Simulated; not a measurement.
# Cu2Al4, r2SCAN0: a self-consistent calculation at fixed positions

Program: an electronic-structure code (development build), plane waves with its own PAW datasets. The cell matches entry 9012196 of the Crystallography Open Database, at 1.033 times its volume per atom.

## Input

Lengths are in Å, energies in eV and positions fractional. Keys for the starting density, mixing and convergence are left out.

```yaml
crystal:
  lattice:
    - [-3.06628049, 3.06628049, 2.46485082]
    - [3.06628049, -3.06628049, 2.46485082]
    - [3.06628049, 3.06628049, -2.46485082]
  atoms:
    - { symbol: Cu, position: [0.25, 0.25, 0.0], spin: 1.0 }
    - { symbol: Cu, position: [0.75, 0.75, 0.0], spin: -1.0 }
    - { symbol: Al, position: [0.6581, 0.1581, 0.8162], spin: 0.0 }
    - { symbol: Al, position: [0.1581, 0.3419, 0.5], spin: 0.0 }
    - { symbol: Al, position: [0.3419, 0.8419, 0.1838], spin: 0.0 }
    - { symbol: Al, position: [0.8419, 0.6581, 0.5], spin: 0.0 }
kpoints:
  mp_grid: { grid: [3, 3, 3], shift: [0, 0, 0] }
magnetization:
  spin_polarized: true
scf:
  occupations: { method: gaussian, width: 0.1535 }
hamiltonian:
  pseudopotentials: { kind: paw }
  xc: r2scan0
basis:
  ecutwfc: 500
```

## Result

The hybrid ran on the mesh above. Its free energy and density were then corrected to a 5×5×4 mesh, by adding the change that an r2SCAN run showed between the two meshes.

- Free energy: -15419.6860 eV per cell, -2569.9477 eV per atom (its zero depends on the PAW datasets)
- Valence electrons: 50
- k-points at the start of the run: 6
- Spin: collinear
- Total spin moment of the cell: about 0.4 μB

Electrons near each atom are the smooth valence density's integral over a sphere (radii in Å: Cu 1.40, Al 1.40). The spheres may overlap, only waves up to 11 Å⁻¹ are summed, and the values aren't ionic charges. The spin moments are the program's own, from other spheres that don't overlap.

| Atom | Electrons | Spin moment, μB |
|---|---|---|
| Cu 1 | 18.96 | 0.02 |
| Cu 2 | 18.96 | 0.02 |
| Al 3 | 2.04 | 0.03 |
| Al 4 | 2.04 | 0.03 |
| Al 5 | 2.04 | 0.03 |
| Al 6 | 2.04 | 0.03 |

Long-wave Fourier components of the smooth valence density, as its integral over the cell times exp(-iG·r), in electrons:

| h k l | d, Å | Re | Im |
|---|---|---|---|
| 1 -1 0 | 4.336 | 31.6 | 0.00 |
| 0 0 1 | 4.336 | 31.6 | 0.00 |
| 1 -1 -1 | 3.066 | 28.7 | 0.00 |
| 1 -1 1 | 3.066 | 28.7 | 0.00 |
| 1 1 -1 | 2.465 | -26.1 | 0.00 |
| 0 1 1 | 2.397 | 0.07 | 0.00 |
| 0 1 -2 | 2.397 | -0.08 | 0.00 |
| 1 0 1 | 2.397 | -0.07 | 0.00 |
| 1 0 -2 | 2.397 | 0.08 | 0.00 |
| 1 -2 0 | 2.397 | -0.08 | 0.00 |
| 1 -2 1 | 2.397 | 0.08 | 0.00 |
| 2 -1 0 | 2.397 | 0.08 | 0.00 |
| 2 -1 -1 | 2.397 | -0.08 | 0.00 |
| 2 -2 0 | 2.168 | 24.1 | 0.00 |

This state isn't known to be the ground state.
